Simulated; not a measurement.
# TiSb, PBE +U: a self-consistent calculation at fixed positions

Program: an electronic-structure code (development build), plane waves with its own PAW datasets. The cell is a known structure type with other elements put in, at an estimated volume. It was generated, and needn't be a real material.

## Input

Lengths are in Å, energies in eV and positions fractional. Keys for the starting density, mixing and convergence are left out.

```yaml
crystal:
  lattice:
    - [0.0, 2.84012294, 2.84012294]
    - [2.84012294, 0.0, 2.84012294]
    - [2.84012294, 2.84012294, 0.0]
  atoms:
    - { symbol: Ti, position: [0.0, 0.0, 0.0], spin: 1.0 }
    - { symbol: Sb, position: [0.5, 0.5, 0.5] }
kpoints:
  mp_grid: { grid: [6, 6, 6], shift: [0.0, 0.0, 0.0] }
magnetization:
  spin_polarized: true
scf:
  occupations: { method: fermi_dirac, width: 0.0132 }
hamiltonian:
  pseudopotentials: { kind: paw }
  xc: pbe
  hubbard:
    projectors: all-electron-ortho-atomic
    sites: [{ species: Ti, l: d, u_eff: 4.21 }]
basis:
  ecutwfc: 420
```

## Result

- Free energy: -8981.4719 eV per cell, -4490.7360 eV per atom (its zero depends on the PAW datasets)
- Energy extrapolated to zero smearing: -8981.4718 eV per cell
- Valence electrons: 27
- k-points at the start of the run: 112 (the crystal's symmetry wasn't imposed)
- Spin: collinear
- Total spin moment of the cell: about 1.1 μB

Electrons near each atom are the smooth valence density's integral over a sphere (radii in Å: Ti 1.40, Sb 1.40). The spheres may overlap, only waves up to 11 Å⁻¹ are summed, and the values aren't ionic charges. The spin moments are the program's own, from other spheres that don't overlap.

| Atom | Electrons | Spin moment, μB |
|---|---|---|
| Ti 1 | 10.70 | 1.09 |
| Sb 2 | 13.38 | -0.11 |

Eigenvalues of the Hubbard occupation matrices (spin up; spin down):

- Ti 1 3d: 0.09 0.09 0.29 0.52 0.98; 0.04 0.07 0.07 0.25 0.27

Long-wave Fourier components of the smooth valence density, as the integral over the cell of the density times exp(-iG·r), in electrons:

| h k l | d, Å | Re | Im |
|---|---|---|---|
| 0 0 1 | 3.280 | -1.87 | 0.00 |
| 0 1 0 | 3.280 | -1.87 | 0.00 |
| 1 0 0 | 3.280 | -1.87 | 0.00 |
| 1 1 1 | 3.280 | -1.87 | 0.00 |
| 0 1 1 | 2.840 | 15.5 | 0.00 |
| 1 0 1 | 2.840 | 15.3 | 0.00 |
| 1 1 0 | 2.840 | 15.3 | 0.00 |
| 0 1 -1 | 2.008 | 10.7 | 0.00 |
| 1 0 -1 | 2.008 | 10.7 | 0.00 |
| 1 1 2 | 2.008 | 10.7 | 0.00 |
| 1 2 1 | 2.008 | 10.7 | 0.00 |
| 1 -1 0 | 2.008 | 10.7 | 0.00 |
| 2 1 1 | 2.008 | 10.7 | 0.00 |
| 0 1 2 | 1.713 | -0.68 | 0.00 |

This state isn't known to be the ground state.
